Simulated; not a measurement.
# InSb2O6Mn2Sn4, a composed functional +U: a self-consistent calculation at fixed positions

Program: an electronic-structure code (development build), plane waves with its own PAW datasets. The cell is a stack of two films. It was generated, and needn't be a real material.

## Input

Lengths are in Å, energies in eV and positions fractional. Keys for the starting density, mixing and convergence are left out.

```yaml
crystal:
  lattice:
    - [6.472547, 0.042224, 0.039244]
    - [-1.637163, -4.97979, -0.115894]
    - [0.048109, 0.165058, 7.910594]
  atoms:
    - { symbol: In, position: [0.619856, 0.859461, 0.244222] }
    - { symbol: Sb, position: [0.195102, 0.096313, 0.174377] }
    - { symbol: Sb, position: [0.092391, 0.587206, 0.3309] }
    - { symbol: O, position: [0.091108, 0.443002, 0.100687] }
    - { symbol: O, position: [0.835742, 0.389684, 0.404777] }
    - { symbol: O, position: [0.976139, 0.844664, 0.211488] }
    - { symbol: O, position: [0.488663, 0.401421, 0.094326] }
    - { symbol: O, position: [0.206942, 0.359417, 0.377177] }
    - { symbol: O, position: [0.330003, 0.936887, 0.298688] }
    - { symbol: Mn, position: [0.536002, 0.613654, 0.651442] }
    - { symbol: Mn, position: [0.323361, 0.812659, 0.881548] }
    - { symbol: Sn, position: [0.032017, 0.735382, 0.590929] }
    - { symbol: Sn, position: [0.647143, 0.151414, 0.672926] }
    - { symbol: Sn, position: [0.800165, 0.695668, 0.914926] }
    - { symbol: Sn, position: [0.167564, 0.253426, 0.836119] }
kpoints:
  mp_grid: { grid: [3, 4, 3], shift: [0.5, 0.5, 0.0] }
magnetization:
  spin_polarized: false
scf:
  occupations: { method: fermi_dirac, width: 0.0563 }
  lower_state_search: "off"
hamiltonian:
  pseudopotentials: { kind: paw }
  xc: { exchange: slater, correlation: lyp }
  hubbard:
    projectors: all-electron-ortho-atomic
    sites: [{ species: Mn, l: d, u_eff: 5.35 }]
basis:
  ecutwfc: 420
```

## Result

- Free energy: -52110.6907 eV per cell, -3474.0460 eV per atom (its zero depends on the PAW datasets)
- Energy extrapolated to zero smearing: -52110.6630 eV per cell
- Valence electrons: 165
- k-points at the start of the run: 18
- Spin: not polarised

Electrons near each atom are the smooth valence density's integral over a sphere (radii in Å: In 1.40, Sb 1.40, O 0.95, Mn 1.40, Sn 1.40). The spheres may overlap, only waves up to 11 Å⁻¹ are summed, and the values aren't ionic charges.

| Atom | Electrons |
|---|---|
| In 1 | 11.42 |
| Sb 2 | 15.05 |
| Sb 3 | 15.58 |
| O 4 | 5.67 |
| O 5 | 5.75 |
| O 6 | 6.05 |
| O 7 | 5.45 |
| O 8 | 5.96 |
| O 9 | 5.97 |
| Mn 10 | 14.24 |
| Mn 11 | 14.19 |
| Sn 12 | 12.60 |
| Sn 13 | 12.18 |
| Sn 14 | 12.19 |
| Sn 15 | 12.22 |

Eigenvalues of the Hubbard occupation matrices (for one spin):

- Mn 10 3d: 0.06 0.11 0.87 0.93 0.94
- Mn 11 3d: 0.06 0.12 0.90 0.91 0.94

Long-wave Fourier components of the smooth valence density, as its integral over the cell times exp(-iG·r), in electrons:

| h k l | d, Å | Re | Im |
|---|---|---|---|
| 0 0 1 | 7.905 | 3.28 | -4.18 |
| 1 0 0 | 6.136 | 8.09 | -20.4 |
| 0 1 0 | 4.966 | -6.33 | 22.8 |
| 1 0 -1 | 4.851 | 10.7 | 6.05 |
| 1 0 1 | 4.843 | -15.9 | -28.3 |
| 1 -1 0 | 4.651 | -0.14 | -4.49 |
| 0 1 -1 | 4.287 | 13.4 | 3.49 |
| 0 1 1 | 4.127 | 6.83 | -6.13 |
| 1 -1 1 | 4.077 | 17.0 | 2.76 |
| 0 0 2 | 3.952 | -28.4 | 1.53 |
| 1 -1 -1 | 3.944 | 18.3 | -3.29 |
| 1 1 0 | 3.371 | -17.0 | -5.19 |
| 1 0 -2 | 3.325 | -6.96 | -6.53 |
| 1 0 2 | 3.320 | 21.2 | 20.0 |

This state isn't known to be the ground state.
